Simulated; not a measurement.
# GaPt, PBEsol: a self-consistent calculation at fixed positions

Program: an electronic-structure code (development build), plane waves with its own PAW datasets. The cell is a known structure type with other elements put in, then strained and with its atoms displaced. It was generated, and needn't be a real material.

## Input

Lengths are in Å, energies in eV and positions fractional. Keys for the starting density, mixing and convergence are left out.

```yaml
crystal:
  lattice:
    - [3.078825, 0.0083, -0.025521]
    - [0.0083, 3.037834, 0.017998]
    - [-0.025521, 0.017998, 3.074453]
  atoms:
    - { symbol: Ga, position: [0.973615, 0.153253, 0.050442] }
    - { symbol: Pt, position: [0.486858, 0.656388, 0.537634] }
kpoints:
  mp_grid: { grid: [6, 6, 6], shift: [0.0, 0.5, 0.5] }
magnetization:
  spin_polarized: false
scf:
  occupations: { method: fermi_dirac }
  lower_state_search: "off"
hamiltonian:
  pseudopotentials: { kind: paw }
  xc: pbesol
basis:
  ecutwfc: 420
```

## Result

- Free energy: -16128.0029 eV per cell, -8064.0015 eV per atom (its zero depends on the PAW datasets)
- Energy extrapolated to zero smearing: -16127.9872 eV per cell
- Valence electrons: 31
- k-points at the start of the run: 108
- Spin: not polarised

Electrons near each atom are the smooth valence density's integral over a sphere (radii in Å: Ga 1.40, Pt 1.40). The spheres may overlap, only waves up to 11 Å⁻¹ are summed, and the values aren't ionic charges.

| Atom | Electrons |
|---|---|
| Ga 1 | 12.33 |
| Pt 2 | 17.18 |

Long-wave Fourier components of the smooth valence density, as its integral over the cell times exp(-iG·r), in electrons:

| h k l | d, Å | Re | Im |
|---|---|---|---|
| 1 0 0 | 3.079 | -2.04 | 0.61 |
| 0 0 1 | 3.074 | -2.09 | -0.27 |
| 0 1 0 | 3.038 | -0.89 | 1.67 |
| 1 0 -1 | 2.193 | 13.6 | 5.76 |
| 0 1 1 | 2.174 | 4.63 | -13.9 |
| 1 1 0 | 2.168 | 9.65 | -11.0 |
| 1 0 1 | 2.157 | 14.3 | -2.21 |
| 1 -1 0 | 2.156 | 6.62 | 12.9 |
| 0 1 -1 | 2.148 | 11.1 | -9.25 |
| 1 -1 -1 | 1.782 | -0.56 | 1.37 |
| 1 1 -1 | 1.775 | 1.61 | 0.20 |
| 1 1 1 | 1.769 | 0.66 | -1.09 |
| 1 -1 1 | 1.749 | 0.97 | 0.90 |
| 2 0 0 | 1.539 | 8.76 | 2.39 |

This state isn't known to be the ground state.
